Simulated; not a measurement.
# Tm2O8Cr2, PBE +U: a self-consistent calculation at fixed positions

Program: an electronic-structure code (development build), plane waves with its own PAW datasets. The cell is strained, with displaced atoms. It was generated, and needn't be a real material.

## Input

Lengths are in Å, energies in eV and positions fractional. Keys for the starting density, mixing and convergence are left out.

```yaml
crystal:
  lattice:
    - [-3.503763, 3.506934, 3.081696]
    - [3.517784, -3.517578, 3.109757]
    - [3.499902, 3.513717, -3.093806]
  symmetry: { detect: false, time_reversal: true }
  atoms:
    - { symbol: Tm, position: [0.858019, 0.104397, 0.749074] }
    - { symbol: Tm, position: [0.129679, 0.875739, 0.25024] }
    - { symbol: O, position: [0.636529, 0.189701, 0.436838] }
    - { symbol: O, position: [0.210395, 0.263056, 0.571621] }
    - { symbol: O, position: [0.25924, 0.199491, 0.066653] }
    - { symbol: O, position: [0.189454, 0.62369, 0.932935] }
    - { symbol: O, position: [0.356439, 0.793673, 0.542737] }
    - { symbol: O, position: [0.810899, 0.37207, 0.060937] }
    - { symbol: O, position: [0.737078, 0.811525, 0.934295] }
    - { symbol: O, position: [0.804384, 0.745239, 0.451867] }
    - { symbol: Cr, position: [0.629438, 0.370351, 0.233948] }
    - { symbol: Cr, position: [0.379087, 0.630722, 0.772127] }
kpoints:
  mp_grid: { grid: [4, 4, 4], shift: [0.0, 0.0, 0.0] }
magnetization:
  spin_polarized: false
scf:
  occupations: { method: tetrahedron }
hamiltonian:
  pseudopotentials: { kind: paw }
  xc: pbe
  hubbard:
    projectors: atomic
    sites:
      - { species: Cr, l: d, u_eff: 7.0 }
      - { species: Tm, l: f, u_eff: 5.71 }
basis:
  ecutwfc: 420
```

## Result

- Free energy: -37105.0271 eV per cell, -3092.0856 eV per atom (its zero depends on the PAW datasets)
- Valence electrons: 122
- k-points at the start of the run: 36
- Spin: not polarised

Electrons near each atom are the smooth valence density's integral over a sphere (radii in Å: Tm 1.40, O 0.95, Cr 1.40). The spheres may overlap, only waves up to 11 Å⁻¹ are summed, and the values aren't ionic charges.

| Atom | Electrons |
|---|---|
| Tm 1 | 21.05 |
| Tm 2 | 20.99 |
| O 3 | 5.65 |
| O 4 | 5.65 |
| O 5 | 5.69 |
| O 6 | 5.77 |
| O 7 | 5.65 |
| O 8 | 5.77 |
| O 9 | 5.76 |
| O 10 | 5.67 |
| Cr 11 | 15.59 |
| Cr 12 | 15.90 |

Eigenvalues of the Hubbard occupation matrices (for one spin):

- Tm 1 4f: 0.14 1.00 1.00 1.00 1.00 1.00 1.00
- Tm 2 4f: 0.15 1.00 1.00 1.00 1.00 1.00 1.00
- Cr 11 3d: 0.46 0.52 0.57 0.58 0.79
- Cr 12 3d: 0.48 0.53 0.58 0.60 0.76

Long-wave Fourier components of the smooth valence density, as its integral over the cell times exp(-iG·r), in electrons:

| h k l | d, Å | Re | Im |
|---|---|---|---|
| 1 -1 0 | 4.966 | -0.85 | 0.72 |
| 0 0 1 | 4.961 | 2.07 | 0.18 |
| 0 1 0 | 4.653 | 12.0 | 1.79 |
| 0 1 -1 | 4.652 | -10.2 | -1.71 |
| 1 0 0 | 4.636 | 8.33 | 1.06 |
| 1 0 -1 | 4.632 | 11.1 | 0.88 |
| 1 -1 1 | 3.510 | -59.3 | 2.97 |
| 1 -1 -1 | 3.509 | 59.1 | -1.57 |
| 1 1 -1 | 3.096 | 5.81 | 0.42 |
| 1 -2 1 | 2.807 | 1.67 | 2.01 |
| 1 -2 0 | 2.807 | 4.23 | 1.64 |
| 0 1 1 | 2.801 | -4.51 | 0.38 |
| 0 1 -2 | 2.800 | 2.91 | -0.13 |
| 1 0 1 | 2.798 | -1.88 | -0.81 |

This state isn't known to be the ground state.
